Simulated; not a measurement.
# CuZr2Sb3, PBE: a self-consistent calculation at fixed positions

Program: an electronic-structure code (development build), plane waves with its own PAW datasets. The cell matches entry 1526689 of the Crystallography Open Database, at 1.048 times its volume per atom.

## Input

Lengths are in Å, energies in eV and positions fractional. Keys for the starting density, mixing and convergence are left out.

```yaml
crystal:
  lattice:
    - [4.002343, 0.0, 0.0]
    - [0.0, 4.002343, 0.0]
    - [0.0, 0.0, 8.833817]
  atoms:
    - { symbol: Cu, position: [0.0, 0.0, 0.0] }
    - { symbol: Zr, position: [0.0, 0.5, 0.7365] }
    - { symbol: Zr, position: [0.5, 0.0, 0.2635] }
    - { symbol: Sb, position: [0.5, 0.5, 0.0] }
    - { symbol: Sb, position: [0.0, 0.5, 0.3835] }
    - { symbol: Sb, position: [0.5, 0.0, 0.6165] }
kpoints:
  mp_grid: { grid: [5, 5, 2], shift: [0.5, 0.5, 0.5] }
magnetization:
  spin_polarized: false
scf:
  occupations: { method: fermi_dirac }
  lower_state_search: "off"
hamiltonian:
  pseudopotentials: { kind: paw }
  xc: pbe
basis:
  ecutwfc: 420
```

## Result

- Free energy: -34449.0688 eV per cell, -5741.5115 eV per atom (its zero depends on the PAW datasets)
- Energy extrapolated to zero smearing: -34449.0114 eV per cell
- Valence electrons: 88
- k-points at the start of the run: 6
- Spin: not polarised

Electrons near each atom are the smooth valence density's integral over a sphere (radii in Å: Cu 1.40, Zr 1.40, Sb 1.40). The spheres may overlap, only waves up to 11 Å⁻¹ are summed, and the values aren't ionic charges.

| Atom | Electrons |
|---|---|
| Cu 1 | 18.34 |
| Zr 2 | 9.91 |
| Zr 3 | 9.91 |
| Sb 4 | 13.13 |
| Sb 5 | 13.15 |
| Sb 6 | 13.15 |

Long-wave Fourier components of the smooth valence density, as its integral over the cell times exp(-iG·r), in electrons:

| h k l | d, Å | Re | Im |
|---|---|---|---|
| 0 0 1 | 8.834 | 9.67 | 0.00 |
| 0 0 2 | 4.417 | 14.0 | 0.00 |
| 0 1 0 | 4.002 | 5.28 | 0.00 |
| 1 0 0 | 4.002 | 5.28 | 0.00 |
| 0 1 1 | 3.646 | 5.45 | -0.52 |
| 0 1 -1 | 3.646 | 5.45 | 0.52 |
| 1 0 1 | 3.646 | 5.45 | 0.52 |
| 1 0 -1 | 3.646 | 5.45 | -0.52 |
| 0 1 2 | 2.966 | 5.72 | -15.5 |
| 0 1 -2 | 2.966 | 5.72 | 15.5 |
| 1 0 2 | 2.966 | 5.72 | 15.5 |
| 1 0 -2 | 2.966 | 5.72 | -15.5 |
| 0 0 3 | 2.945 | 36.4 | 0.00 |
| 1 1 0 | 2.830 | -5.14 | 0.00 |

This state isn't known to be the ground state.
